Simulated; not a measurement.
# Sb2Ce2S4F2, r2SCAN: a self-consistent calculation at fixed positions

Program: an electronic-structure code (development build), plane waves with its own PAW datasets. The cell is a known structure type with other elements put in, at an estimated volume. It was generated, and needn't be a real material.

## Input

Lengths are in Å, energies in eV and positions fractional. Keys for the starting density, mixing and convergence are left out.

```yaml
crystal:
  lattice:
    - [0.0, 0.0, 3.883922]
    - [0.010184, -8.339462, 0.0]
    - [6.040375, 0.0, 1.941961]
  atoms:
    - { symbol: Sb, position: [0.5, 0.5, 0.0] }
    - { symbol: Sb, position: [0.0, 0.0, 0.0] }
    - { symbol: Ce, position: [0.26555, 0.79203, 0.4689] }
    - { symbol: Ce, position: [0.73445, 0.20797, 0.5311] }
    - { symbol: S, position: [0.5426, 0.8019, 0.9148] }
    - { symbol: S, position: [0.4574, 0.1981, 0.0852] }
    - { symbol: F, position: [0.8348, 0.9404, 0.3304] }
    - { symbol: F, position: [0.1652, 0.0596, 0.6696] }
    - { symbol: S, position: [0.865, 0.5299, 0.27] }
    - { symbol: S, position: [0.135, 0.4701, 0.73] }
kpoints:
  mp_grid: { grid: [5, 2, 3], shift: [0.5, 0.5, 0.0] }
magnetization:
  spin_polarized: false
scf:
  occupations: { method: fermi_dirac, width: 0.137 }
  lower_state_search: standard
hamiltonian:
  pseudopotentials: { kind: paw }
  xc: r2scan
basis:
  ecutwfc: 500
```

## Result

- Free energy: -31426.8506 eV per cell, -3142.6851 eV per atom (its zero depends on the PAW datasets)
- Energy extrapolated to zero smearing: -31426.3167 eV per cell
- Valence electrons: 92
- k-points at the start of the run: 15
- Spin: not polarised

Electrons near each atom are the smooth valence density's integral over a sphere (radii in Å: Sb 1.40, Ce 1.40, S 1.32, F 0.96). The spheres may overlap, only waves up to 11 Å⁻¹ are summed, and the values aren't ionic charges.

| Atom | Electrons |
|---|---|
| Sb 1 | 13.19 |
| Sb 2 | 13.29 |
| Ce 3 | 9.31 |
| Ce 4 | 9.31 |
| S 5 | 5.45 |
| S 6 | 5.45 |
| F 7 | 6.82 |
| F 8 | 6.82 |
| S 9 | 5.44 |
| S 10 | 5.44 |

Long-wave Fourier components of the smooth valence density, as its integral over the cell times exp(-iG·r), in electrons:

| h k l | d, Å | Re | Im |
|---|---|---|---|
| 0 1 0 | 8.339 | 10.6 | 0.00 |
| 0 0 1 | 6.040 | 8.57 | 0.00 |
| 0 1 1 | 4.895 | -1.83 | 0.00 |
| 0 1 -1 | 4.889 | -10.5 | 0.00 |
| 0 2 0 | 4.170 | 19.9 | 0.00 |
| 1 0 0 | 3.697 | 2.72 | 0.00 |
| 1 0 1 | 3.697 | 2.72 | 0.00 |
| 0 2 1 | 3.433 | 23.2 | 0.00 |
| 0 2 -1 | 3.430 | 16.3 | 0.00 |
| 1 1 1 | 3.381 | 13.8 | 0.00 |
| 1 -1 0 | 3.381 | 13.8 | 0.00 |
| 1 1 0 | 3.380 | 22.7 | 0.00 |
| 1 -1 1 | 3.380 | 22.7 | 0.00 |
| 0 0 2 | 3.020 | 18.1 | 0.00 |

This state isn't known to be the ground state.
